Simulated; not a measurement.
# SmNi, r2SCAN: a self-consistent calculation at fixed positions

Program: an electronic-structure code (development build), plane waves with its own PAW datasets. The cell is a known structure type with other elements put in, then strained and with its atoms displaced. It was generated, and needn't be a real material.

## Input

Lengths are in Å, energies in eV and positions fractional. Keys for the starting density, mixing and convergence are left out.

```yaml
crystal:
  lattice:
    - [-0.048849, 2.599111, 2.626826]
    - [2.596414, -0.028931, 2.606908]
    - [2.634798, 2.617577, -0.067315]
  atoms:
    - { symbol: Sm, position: [0.003464, 0.993191, 0.006461] }
    - { symbol: Ni, position: [0.486732, 0.510217, 0.504239] }
kpoints:
  mp_grid: { grid: [6, 6, 6], shift: [0.0, 0.5, 0.0] }
magnetization:
  spin_polarized: false
scf:
  occupations: { method: fermi_dirac, width: 0.018 }
  lower_state_search: standard
hamiltonian:
  pseudopotentials: { kind: paw }
  xc: r2scan
basis:
  ecutwfc: 500
```

## Result

- Free energy: -14098.1373 eV per cell, -7049.0686 eV per atom (its zero depends on the PAW datasets)
- Energy extrapolated to zero smearing: -14098.1353 eV per cell
- Valence electrons: 34
- k-points at the start of the run: 108
- Spin: not polarised

Electrons near each atom are the smooth valence density's integral over a sphere (radii in Å: Sm 1.40, Ni 1.38). The spheres may overlap, only waves up to 11 Å⁻¹ are summed, and the values aren't ionic charges.

| Atom | Electrons |
|---|---|
| Sm 1 | 14.05 |
| Ni 2 | 17.96 |

Long-wave Fourier components of the smooth valence density, as its integral over the cell times exp(-iG·r), in electrons:

| h k l | d, Å | Re | Im |
|---|---|---|---|
| 0 0 1 | 3.093 | -4.96 | 0.01 |
| 1 0 0 | 3.064 | -4.92 | -1.34 |
| 0 1 0 | 3.034 | -4.97 | 1.26 |
| 1 1 1 | 2.990 | -5.01 | -0.07 |
| 1 1 0 | 2.649 | 20.4 | 0.41 |
| 0 1 1 | 2.639 | 20.3 | -1.14 |
| 1 0 1 | 2.623 | 20.2 | 0.26 |
| 1 0 -1 | 1.901 | 14.6 | 1.19 |
| 0 1 -1 | 1.881 | 14.4 | 0.00 |
| 1 -1 0 | 1.864 | 14.2 | 1.16 |
| 1 1 2 | 1.856 | 14.2 | -0.60 |
| 2 1 1 | 1.847 | 14.1 | 0.56 |
| 1 2 1 | 1.839 | 14.0 | -0.60 |
| 1 1 -1 | 1.618 | -5.33 | -0.19 |

This state isn't known to be the ground state.
